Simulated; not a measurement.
# C3NH9, r2SCAN: a self-consistent calculation at fixed positions

Program: an electronic-structure code (development build), plane waves with its own PAW datasets. The system is an isolated atom, molecule or cluster in a periodic box.

## Input

Lengths are in Å, energies in eV and positions fractional. Keys for the starting density, mixing and convergence are left out.

```yaml
crystal:
  lattice:
    - [9.942525, 0.0, 0.0]
    - [0.0, 10.930911, 0.0]
    - [0.0, 0.0, 11.219139]
  atoms:
    - { symbol: C, position: [0.469804441, 0.405070143, 0.402747728] }
    - { symbol: C, position: [0.461409364, 0.493941337, 0.507314782] }
    - { symbol: C, position: [0.543296086, 0.601798024, 0.469993601] }
    - { symbol: "N", position: [0.521291071, 0.437265108, 0.615543887] }
    - { symbol: H, position: [0.462916584, 0.441037026, 0.320422405] }
    - { symbol: H, position: [0.385845895, 0.328871353, 0.412424198] }
    - { symbol: H, position: [0.568963529, 0.35893549, 0.406170254] }
    - { symbol: H, position: [0.361564441, 0.510293937, 0.518487251] }
    - { symbol: H, position: [0.638435559, 0.581649535, 0.450895213] }
    - { symbol: H, position: [0.494828119, 0.640974186, 0.396425312] }
    - { symbol: H, position: [0.540313128, 0.671128647, 0.548439642] }
    - { symbol: H, position: [0.458882069, 0.373710448, 0.635891721] }
    - { symbol: H, position: [0.512670638, 0.493183128, 0.679577595] }
kpoints:
  mp_grid: { grid: [1, 1, 1], shift: [0.0, 0.0, 0.0] }
magnetization:
  spin_polarized: false
scf:
  occupations: { method: fermi_dirac, width: 0.018 }
  lower_state_search: "off"
hamiltonian:
  pseudopotentials: { kind: paw }
  xc: r2scan
basis:
  ecutwfc: 500
```

## Result

- Free energy: -1284.5563 eV per cell, -98.8120 eV per atom (its zero depends on the PAW datasets)
- Energy extrapolated to zero smearing: -1284.5563 eV per cell
- Valence electrons: 26
- k-points at the start of the run: 1
- Spin: not polarised

Electrons near each atom are the smooth valence density's integral over a sphere (radii in Å: C 1.06, N 1.02, H 0.66). The spheres may overlap, only waves up to 11 Å⁻¹ are summed, and the values aren't ionic charges.

| Atom | Electrons |
|---|---|
| C 1 | 4.64 |
| C 2 | 4.85 |
| C 3 | 4.78 |
| N 4 | 5.60 |
| H 5 | 1.00 |
| H 6 | 0.78 |
| H 7 | 0.86 |
| H 8 | 1.00 |
| H 9 | 1.01 |
| H 10 | 0.94 |
| H 11 | 0.81 |
| H 12 | 1.10 |
| H 13 | 1.12 |

Long-wave Fourier components of the smooth valence density, as its integral over the cell times exp(-iG·r), in electrons:

| h k l | d, Å | Re | Im |
|---|---|---|---|
| 0 0 1 | 11.219 | -21.1 | -0.32 |
| 0 1 0 | 10.931 | -21.1 | -2.48 |
| 1 0 0 | 9.943 | -23.4 | -0.21 |
| 0 1 1 | 7.829 | 17.3 | 0.72 |
| 0 1 -1 | 7.829 | 16.9 | 1.49 |
| 1 0 1 | 7.441 | 18.3 | 0.21 |
| 1 0 -1 | 7.441 | 19.6 | 0.07 |
| 1 1 0 | 7.355 | 17.3 | 2.61 |
| 1 -1 0 | 7.355 | 20.6 | -1.99 |
| 1 1 1 | 6.151 | -13.6 | -0.16 |
| 1 1 -1 | 6.151 | -14.1 | -2.48 |
| 1 -1 1 | 6.151 | -16.0 | 0.63 |
| 1 -1 -1 | 6.151 | -17.5 | 0.91 |
| 0 0 2 | 5.610 | 10.4 | 1.08 |

This state isn't known to be the ground state.
